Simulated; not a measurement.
# Se8P2Cd6, r2SCAN: a self-consistent calculation at fixed positions

Program: an electronic-structure code (development build), plane waves with its own PAW datasets. The cell is a known structure type with other elements put in, at an estimated volume. It was generated, and needn't be a real material.

## Input

Lengths are in Å, energies in eV and positions fractional. Keys for the starting density, mixing and convergence are left out.

```yaml
crystal:
  lattice:
    - [7.869822, 0.0, 0.0]
    - [0.0, 6.816623, 0.0]
    - [0.0, 0.0, 6.529014]
  atoms:
    - { symbol: Se, position: [0.5, 0.35974, 0.13075] }
    - { symbol: Se, position: [0.0, 0.64026, 0.63075] }
    - { symbol: Se, position: [0.2565, 0.13423, 0.63259] }
    - { symbol: Se, position: [0.2435, 0.86577, 0.13259] }
    - { symbol: Se, position: [0.7435, 0.13423, 0.63259] }
    - { symbol: Se, position: [0.7565, 0.86577, 0.13259] }
    - { symbol: P, position: [0.5, 0.67035, 0.9906] }
    - { symbol: P, position: [0.0, 0.32965, 0.4906] }
    - { symbol: Cd, position: [0.5, 0.35189, 0.49937] }
    - { symbol: Cd, position: [0.0, 0.64811, 0.99937] }
    - { symbol: Se, position: [0.5, 0.68123, 0.65521] }
    - { symbol: Se, position: [0.0, 0.31877, 0.15521] }
    - { symbol: Cd, position: [0.2536, 0.17207, 0.9864] }
    - { symbol: Cd, position: [0.2464, 0.82793, 0.4864] }
    - { symbol: Cd, position: [0.7464, 0.17207, 0.9864] }
    - { symbol: Cd, position: [0.7536, 0.82793, 0.4864] }
kpoints:
  mp_grid: { grid: [3, 3, 3], shift: [0.0, 0.0, 0.0] }
magnetization:
  spin_polarized: false
scf:
  occupations: { method: fermi_dirac, width: 0.0126 }
  lower_state_search: "off"
hamiltonian:
  pseudopotentials: { kind: paw }
  xc: r2scan
basis:
  ecutwfc: 500
```

## Result

- Free energy: -94948.8626 eV per cell, -5934.3039 eV per atom (its zero depends on the PAW datasets)
- Energy extrapolated to zero smearing: -94948.8586 eV per cell
- Valence electrons: 258
- k-points at the start of the run: 8
- Spin: not polarised

Electrons near each atom are the smooth valence density's integral over a sphere (radii in Å: Se 1.40, P 1.39, Cd 1.40). The spheres may overlap, only waves up to 11 Å⁻¹ are summed, and the values aren't ionic charges.

| Atom | Electrons |
|---|---|
| Se 1 | 15.40 |
| Se 2 | 15.40 |
| Se 3 | 15.48 |
| Se 4 | 15.48 |
| Se 5 | 15.48 |
| Se 6 | 15.48 |
| P 7 | 4.62 |
| P 8 | 4.62 |
| Cd 9 | 18.97 |
| Cd 10 | 18.97 |
| Se 11 | 15.46 |
| Se 12 | 15.46 |
| Cd 13 | 19.22 |
| Cd 14 | 19.22 |
| Cd 15 | 19.22 |
| Cd 16 | 19.22 |

Long-wave Fourier components of the smooth valence density, as its integral over the cell times exp(-iG·r), in electrons:

| h k l | d, Å | Re | Im |
|---|---|---|---|
| 0 1 0 | 6.817 | 16.9 | 0.00 |
| 1 1 0 | 5.152 | 0.00 | 20.7 |
| 1 -1 0 | 5.152 | 0.00 | -20.7 |
| 1 0 1 | 5.025 | 23.9 | -4.74 |
| 1 0 -1 | 5.025 | 23.9 | 4.74 |
| 0 1 1 | 4.715 | -0.99 | -26.9 |
| 0 1 -1 | 4.715 | 0.99 | -26.9 |
| 1 1 1 | 4.045 | -10.8 | -4.08 |
| 1 1 -1 | 4.045 | -10.8 | 4.08 |
| 1 -1 1 | 4.045 | -10.8 | -4.08 |
| 1 -1 -1 | 4.045 | -10.8 | 4.08 |
| 2 0 0 | 3.935 | -25.8 | 0.00 |
| 0 2 0 | 3.408 | -68.2 | 0.00 |
| 2 1 0 | 3.408 | -103 | 0.00 |

This state isn't known to be the ground state.
